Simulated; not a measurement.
# LiAlO2, a composed functional: a self-consistent calculation at fixed positions

Program: an electronic-structure code (development build), plane waves with its own PAW datasets. The cell is strained, with displaced atoms. It was generated, and needn't be a real material.

## Input

Lengths are in Å, energies in eV and positions fractional. Keys for the starting density, mixing and convergence are left out.

```yaml
crystal:
  lattice:
    - [1.468177, 2.481147, 0.058975]
    - [-1.420425, 2.453577, 0.034461]
    - [0.025566, -1.553618, 4.748863]
  atoms:
    - { symbol: Li, position: [0.024107, 0.940708, 0.96641] }
    - { symbol: Al, position: [0.426978, 0.54783, 0.476507] }
    - { symbol: O, position: [0.175545, 0.321766, 0.679788] }
    - { symbol: O, position: [0.7943, 0.732161, 0.279147] }
kpoints:
  mp_grid: { grid: [5, 5, 2], shift: [0, 0, 0] }
magnetization:
  spin_polarized: false
scf:
  occupations: { method: fermi_dirac }
hamiltonian:
  pseudopotentials: { kind: paw }
  xc: { preset: r2scan0, exx: 0.293 }
basis:
  ecutwfc: 500
```

## Result

The hybrid ran on the mesh above. Its free energy and density were then corrected to a 7×7×4 mesh, by adding the change that an r2SCAN run showed between the two meshes.

- Free energy: -1887.7221 eV per cell, -471.9305 eV per atom (its zero depends on the PAW datasets)
- Valence electrons: 18
- k-points at the start of the run: 26
- Spin: not polarised

Electrons near each atom are the smooth valence density's integral over a sphere (radii in Å: Li 1.40, Al 1.40, O 0.95). The spheres may overlap, only waves up to 11 Å⁻¹ are summed, and the values aren't ionic charges.

| Atom | Electrons |
|---|---|
| Li 1 | 3.31 |
| Al 2 | 4.16 |
| O 3 | 5.93 |
| O 4 | 5.93 |

Long-wave Fourier components of the smooth valence density, as the integral over the cell of the density times exp(-iG·r), in electrons:

| h k l | d, Å | Re | Im |
|---|---|---|---|
| 0 0 1 | 4.777 | -2.49 | -0.16 |
| 1 0 0 | 2.489 | 4.50 | -0.06 |
| 0 1 0 | 2.438 | -0.72 | 1.03 |
| 1 1 -1 | 2.415 | 3.26 | -0.34 |
| 0 0 2 | 2.389 | -4.39 | -0.87 |
| 1 1 0 | 2.359 | -5.89 | 0.99 |
| 1 0 -1 | 2.346 | -5.96 | -0.27 |
| 0 1 -1 | 2.333 | -4.27 | 2.07 |
| 1 0 1 | 2.091 | 6.46 | 1.20 |
| 0 1 1 | 2.039 | 7.58 | 0.57 |
| 1 1 -2 | 1.996 | 6.38 | -2.02 |
| 1 1 1 | 1.905 | 3.69 | 0.74 |
| 0 1 -2 | 1.868 | 5.56 | -1.94 |
| 1 0 -2 | 1.859 | 2.69 | -1.03 |

This state isn't known to be the ground state.
